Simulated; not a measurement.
# Mn4Sn4O11C, BLYP: a self-consistent calculation at fixed positions

Program: an electronic-structure code (development build), plane waves with its own PAW datasets. The cell is a crystal's, with a point defect. It was generated, and needn't be a real material.

## Input

Lengths are in Å, energies in eV and positions fractional. Keys for the starting density, mixing and convergence are left out.

```yaml
crystal:
  lattice:
    - [-0.003068, -3.091099, 4.437783]
    - [5.005427, -6.420104, -4.332079]
    - [3.285729, 1.690929, 4.39906]
  atoms:
    - { symbol: Mn, position: [0.496547, 0.155155, 0.046633], spin: 4.5 }
    - { symbol: Mn, position: [0.946726, 0.696367, 0.073551], spin: 4.5 }
    - { symbol: Mn, position: [0.07195, 0.347899, 0.927547], spin: 4.5 }
    - { symbol: Mn, position: [0.536909, 0.830202, 0.930602], spin: 4.5 }
    - { symbol: Sn, position: [0.780263, 0.084987, 0.453558] }
    - { symbol: Sn, position: [0.315028, 0.578678, 0.470007] }
    - { symbol: Sn, position: [0.768683, 0.425484, 0.516336] }
    - { symbol: Sn, position: [0.182115, 0.910472, 0.555113] }
    - { symbol: O, position: [0.751997, 0.280977, 0.731982] }
    - { symbol: O, position: [0.2453, 0.77571, 0.765845] }
    - { symbol: O, position: [0.295708, 0.117586, 0.745583] }
    - { symbol: O, position: [0.823444, 0.604847, 0.747506] }
    - { symbol: O, position: [0.30727, 0.480528, 0.757005] }
    - { symbol: O, position: [0.776806, 0.989518, 0.736427] }
    - { symbol: O, position: [0.70337, 0.20718, 0.248849] }
    - { symbol: O, position: [0.223223, 0.736275, 0.27599] }
    - { symbol: O, position: [0.204137, 0.393318, 0.226601] }
    - { symbol: O, position: [0.687455, 0.872614, 0.252672] }
    - { symbol: O, position: [0.232601, 0.014035, 0.217672] }
    - { symbol: C, position: [0.755831, 0.503544, 0.213635] }
kpoints:
  mp_grid: { grid: [4, 2, 4], shift: [0.5, 0.0, 0.5] }
magnetization:
  spin_polarized: true
scf:
  occupations: { method: fermi_dirac }
hamiltonian:
  pseudopotentials: { kind: paw }
  xc: blyp
total_charge: 1
basis:
  ecutwfc: 420
```

## Result

- Free energy: -46306.7712 eV per cell, -2315.3386 eV per atom (its zero depends on the PAW datasets)
- Energy extrapolated to zero smearing: -46306.6879 eV per cell
- Valence electrons: 185
- k-points at the start of the run: 16
- Spin: collinear
- Total spin moment of the cell: about 17.0 μB

Electrons near each atom are the smooth valence density's integral over a sphere (radii in Å: Mn 1.40, Sn 1.40, O 0.95, C 1.06). The spheres may overlap, only waves up to 11 Å⁻¹ are summed, and the values aren't ionic charges. The spin moments are the program's own, from other spheres that don't overlap.

| Atom | Electrons | Spin moment, μB |
|---|---|---|
| Mn 1 | 14.42 | 3.54 |
| Mn 2 | 14.47 | 3.24 |
| Mn 3 | 14.52 | 3.11 |
| Mn 4 | 14.08 | 3.97 |
| Sn 5 | 12.61 | 0.02 |
| Sn 6 | 12.54 | 0.01 |
| Sn 7 | 12.78 | 0.01 |
| Sn 8 | 12.74 | 0.01 |
| O 9 | 5.71 | 0.05 |
| O 10 | 5.76 | 0.07 |
| O 11 | 5.59 | 0.05 |
| O 12 | 5.69 | 0.06 |
| O 13 | 5.73 | 0.07 |
| O 14 | 5.83 | 0.09 |
| O 15 | 5.71 | 0.04 |
| O 16 | 5.74 | 0.08 |
| O 17 | 5.65 | 0.05 |
| O 18 | 5.69 | 0.10 |
| O 19 | 5.69 | 0.10 |
| C 20 | 3.82 | -0.31 |

Long-wave Fourier components of the smooth valence density, as its integral over the cell times exp(-iG·r), in electrons:

| h k l | d, Å | Re | Im |
|---|---|---|---|
| 0 1 0 | 8.818 | 3.08 | 2.71 |
| 0 1 -1 | 4.922 | 1.68 | 3.27 |
| 0 0 1 | 4.879 | 5.42 | 3.41 |
| 1 0 0 | 4.748 | 1.38 | 0.39 |
| 1 0 1 | 4.712 | -1.20 | -2.12 |
| 1 1 0 | 4.470 | -3.25 | 7.46 |
| 0 2 0 | 4.409 | -1.33 | 3.78 |
| 1 -1 1 | 4.407 | -5.17 | 0.43 |
| 1 1 1 | 3.943 | -38.8 | 3.70 |
| 1 -1 0 | 3.941 | -30.8 | 1.11 |
| 0 2 -1 | 3.885 | -25.2 | -0.57 |
| 0 1 1 | 3.821 | 3.41 | -1.94 |
| 1 2 0 | 3.504 | 6.36 | 6.32 |
| 1 -2 1 | 3.458 | -10.4 | -1.37 |

A later search on this cell and these settings reached a state 9.3 meV per atom lower, so the state above isn't the ground state.
